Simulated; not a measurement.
# Ag2Ce2, PBE +U: a self-consistent calculation at fixed positions

Program: an electronic-structure code (development build), plane waves with its own PAW datasets. The cell matches entry 1509183 of the Crystallography Open Database, at 0.984 times its volume per atom.

## Input

Lengths are in Å, energies in eV and positions fractional. Keys for the starting density, mixing and convergence are left out.

```yaml
crystal:
  lattice:
    - [3.76016063, 0.0, 0.0]
    - [0.0, 3.76016063, 0.0]
    - [0.0, 0.0, 7.52032126]
  atoms:
    - { symbol: Ag, position: [0.0, 0.0, 0.0] }
    - { symbol: Ag, position: [0.0, 0.0, 0.5] }
    - { symbol: Ce, position: [0.5, 0.5, 0.25], spin: 1.0 }
    - { symbol: Ce, position: [0.5, 0.5, 0.75], spin: 1.0 }
kpoints:
  mp_grid: { grid: [5, 5, 3], shift: [0.5, 0.5, 0.5] }
magnetization:
  spin_polarized: true
scf:
  occupations: { method: gaussian, width: 0.0368 }
hamiltonian:
  pseudopotentials: { kind: paw }
  xc: pbe
  hubbard: { projectors: atomic, sites: [{ species: Ce, l: f, u_eff: 3.61 }] }
basis:
  ecutwfc: 420
```

## Result

- Free energy: -28331.7596 eV per cell, -7082.9399 eV per atom (its zero depends on the PAW datasets)
- Energy extrapolated to zero smearing: -28331.7579 eV per cell
- Valence electrons: 62
- k-points at the start of the run: 38 (the crystal's symmetry wasn't imposed)
- Spin: collinear
- Total spin moment of the cell: about 3.1 μB

Electrons near each atom are the smooth valence density's integral over a sphere (radii in Å: Ag 1.40, Ce 1.40). The spheres may overlap, only waves up to 11 Å⁻¹ are summed, and the values aren't ionic charges. The spin moments are the program's own, from other spheres that don't overlap.

| Atom | Electrons | Spin moment, μB |
|---|---|---|
| Ag 1 | 18.09 | 0.05 |
| Ag 2 | 18.09 | 0.05 |
| Ce 3 | 9.30 | 1.22 |
| Ce 4 | 9.30 | 1.22 |

Long-wave Fourier components of the smooth valence density, as its integral over the cell times exp(-iG·r), in electrons:

| h k l | d, Å | Re | Im |
|---|---|---|---|
| 0 0 2 | 3.760 | 16.5 | 0.00 |
| 0 1 0 | 3.760 | 16.5 | 0.00 |
| 1 0 0 | 3.760 | 16.5 | 0.00 |
| 0 1 2 | 2.659 | 30.1 | 0.00 |
| 0 1 -2 | 2.659 | 30.1 | 0.00 |
| 1 0 2 | 2.659 | 30.1 | 0.00 |
| 1 0 -2 | 2.659 | 30.1 | 0.00 |
| 1 1 0 | 2.659 | 30.1 | 0.00 |
| 1 -1 0 | 2.659 | 30.1 | 0.00 |
| 1 1 2 | 2.171 | 14.1 | 0.00 |
| 1 1 -2 | 2.171 | 14.1 | 0.00 |
| 1 -1 2 | 2.171 | 14.0 | 0.00 |
| 1 -1 -2 | 2.171 | 14.1 | 0.00 |
| 0 0 4 | 1.880 | 17.5 | 0.00 |

This state isn't known to be the ground state. An open f shell has many self-consistent states, and a run often ends in a higher one.
